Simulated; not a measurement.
# La2VO4, a composed functional: a self-consistent calculation at fixed positions

Program: an electronic-structure code (development build), plane waves with its own PAW datasets. The cell is a known structure type with other elements put in, at an estimated volume. It was generated, and needn't be a real material.

## Input

Lengths are in Å, energies in eV and positions fractional. Keys for the starting density, mixing and convergence are left out.

```yaml
crystal:
  lattice:
    - [0.0, 3.825305, 0.0]
    - [3.825305, 0.0, 0.0]
    - [1.912653, 1.912653, -6.279427]
  atoms:
    - { symbol: La, position: [0.35438, 0.35438, 0.29124] }
    - { symbol: La, position: [0.64562, 0.64562, 0.70876] }
    - { symbol: V, position: [0.0, 0.0, 0.0] }
    - { symbol: O, position: [0.5, 0.0, 0.0] }
    - { symbol: O, position: [0.0, 0.5, 0.0] }
    - { symbol: O, position: [0.15778, 0.15778, 0.68444] }
    - { symbol: O, position: [0.84222, 0.84222, 0.31556] }
kpoints:
  mp_grid: { grid: [3, 3, 2], shift: [0, 0, 0] }
magnetization:
  spin_polarized: false
scf:
  occupations: { method: methfessel_paxton, width: 0.0102 }
hamiltonian:
  pseudopotentials: { kind: paw }
  xc: { preset: r2scan0, exx: 0.096 }
basis:
  ecutwfc: 500
```

## Result

The hybrid ran on the mesh above. Its free energy and density were then corrected to a 5×5×3 mesh, by adding the change that an r2SCAN run showed between the two meshes.

- Free energy: -17730.2317 eV per cell, -2532.8902 eV per atom (its zero depends on the PAW datasets)
- Valence electrons: 59
- k-points at the start of the run: 8
- Spin: not polarised

Electrons near each atom are the smooth valence density's integral over a sphere (radii in Å: La 1.40, V 1.40, O 0.95). The spheres may overlap, only waves up to 11 Å⁻¹ are summed, and the values aren't ionic charges.

| Atom | Electrons |
|---|---|
| La 1 | 8.21 |
| La 2 | 8.21 |
| V 3 | 13.64 |
| O 4 | 5.84 |
| O 5 | 5.84 |
| O 6 | 5.72 |
| O 7 | 5.72 |

Long-wave Fourier components of the smooth valence density, as its integral over the cell times exp(-iG·r), in electrons:

| h k l | d, Å | Re | Im |
|---|---|---|---|
| 0 0 1 | 6.279 | 14.0 | 0.00 |
| 0 1 1 | 3.659 | 8.40 | 0.00 |
| 1 0 1 | 3.659 | 8.40 | 0.00 |
| 0 1 0 | 3.659 | 8.40 | 0.00 |
| 1 0 0 | 3.659 | 8.40 | 0.00 |
| 0 0 2 | 3.140 | 4.01 | 0.00 |
| 0 1 2 | 2.824 | 5.98 | 0.00 |
| 1 0 2 | 2.824 | 5.98 | 0.00 |
| 0 1 -1 | 2.824 | 5.98 | 0.00 |
| 1 0 -1 | 2.824 | 5.98 | 0.00 |
| 1 1 1 | 2.705 | 14.3 | 0.00 |
| 1 -1 0 | 2.705 | 14.3 | 0.00 |
| 1 -1 1 | 2.484 | -5.32 | 0.00 |
| 1 -1 -1 | 2.484 | -5.32 | 0.00 |

This state isn't known to be the ground state.
